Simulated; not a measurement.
# Ba8O8, PBE +U: a self-consistent calculation at fixed positions

Program: an electronic-structure code (development build), plane waves with its own PAW datasets. The cell is a crystal's, with a point defect. It was generated, and needn't be a real material.

## Input

Lengths are in Å, energies in eV and positions fractional. Keys for the starting density, mixing and convergence are left out.

```yaml
crystal:
  lattice:
    - [0.0, 5.59980018, 5.59980018]
    - [5.59980018, 0.0, 5.59980018]
    - [5.59980018, 5.59980018, 0.0]
  atoms:
    - { symbol: Ba, position: [0.0, 0.0, 0.0] }
    - { symbol: Ba, position: [0.010164474, 0.010164474, 0.489835526] }
    - { symbol: Ba, position: [0.010164474, 0.489835526, 0.010164474] }
    - { symbol: Ba, position: [0.010164474, 0.489835526, 0.489835526] }
    - { symbol: Ba, position: [0.489835526, 0.010164474, 0.010164474] }
    - { symbol: Ba, position: [0.489835526, 0.010164474, 0.489835526] }
    - { symbol: Ba, position: [0.489835526, 0.489835526, 0.010164474] }
    - { symbol: Ba, position: [0.5, 0.5, 0.5] }
    - { symbol: O, position: [0.25, 0.25, 0.25] }
    - { symbol: O, position: [0.25, 0.25, 0.75] }
    - { symbol: O, position: [0.25, 0.75, 0.25] }
    - { symbol: O, position: [0.25, 0.75, 0.75] }
    - { symbol: O, position: [0.75, 0.25, 0.25] }
    - { symbol: O, position: [0.75, 0.25, 0.75] }
    - { symbol: O, position: [0.75, 0.75, 0.25] }
    - { symbol: O, position: [0.75, 0.75, 0.75], spin: 1.0 }
kpoints:
  mp_grid: { grid: [3, 3, 3], shift: [0.0, 0.0, 0.0] }
magnetization:
  spin_polarized: true
scf:
  occupations: { method: fermi_dirac, width: 0.0909 }
hamiltonian:
  pseudopotentials: { kind: paw }
  xc: pbe
  hubbard:
    projectors: all-electron-ortho-atomic
    sites: [{ species: O, l: p, u_eff: 7.85 }]
basis:
  ecutwfc: 420
total_charge: 1
```

## Result

- Free energy: -52149.6360 eV per cell, -3259.3523 eV per atom (its zero depends on the PAW datasets)
- Energy extrapolated to zero smearing: -52149.6360 eV per cell
- Valence electrons: 127
- k-points at the start of the run: 14 (the crystal's symmetry wasn't imposed)
- Spin: collinear
- Total spin moment of the cell: about 1.0 μB

Electrons near each atom are the smooth valence density's integral over a sphere (radii in Å: Ba 1.40, O 0.95). The spheres may overlap, only waves up to 11 Å⁻¹ are summed, and the values aren't ionic charges. The spin moments are the program's own, from other spheres that don't overlap.

| Atom | Electrons | Spin moment, μB |
|---|---|---|
| Ba 1 | 7.35 | 0.00 |
| Ba 2 | 7.35 | 0.00 |
| Ba 3 | 7.35 | 0.00 |
| Ba 4 | 7.35 | 0.00 |
| Ba 5 | 7.35 | 0.00 |
| Ba 6 | 7.35 | 0.00 |
| Ba 7 | 7.35 | 0.00 |
| Ba 8 | 7.35 | 0.00 |
| O 9 | 5.73 | 0.01 |
| O 10 | 5.67 | 0.00 |
| O 11 | 5.67 | 0.00 |
| O 12 | 5.67 | 0.00 |
| O 13 | 5.67 | 0.00 |
| O 14 | 5.67 | 0.00 |
| O 15 | 5.67 | 0.00 |
| O 16 | 5.43 | 0.93 |

Long-wave Fourier components of the smooth valence density, as its integral over the cell times exp(-iG·r), in electrons:

| h k l | d, Å | Re | Im |
|---|---|---|---|
| 0 1 0 | 6.466 | 0.00 | -3.12 |
| 1 0 0 | 6.466 | 0.00 | -3.12 |
| 1 1 1 | 6.466 | 0.00 | 3.16 |
| 0 0 1 | 6.466 | 0.00 | -3.16 |
| 0 1 1 | 5.600 | 0.35 | 0.00 |
| 1 0 1 | 5.600 | 0.35 | 0.00 |
| 1 1 0 | 5.600 | 0.42 | 0.00 |
| 1 -1 0 | 3.960 | -0.02 | 0.00 |
| 0 1 -1 | 3.960 | -0.19 | 0.00 |
| 1 0 -1 | 3.960 | -0.19 | 0.00 |
| 1 2 1 | 3.960 | -0.19 | 0.00 |
| 2 1 1 | 3.960 | -0.19 | 0.00 |
| 1 1 2 | 3.960 | -0.23 | 0.00 |
| 1 -1 1 | 3.377 | 0.00 | 0.34 |

This state isn't known to be the ground state.
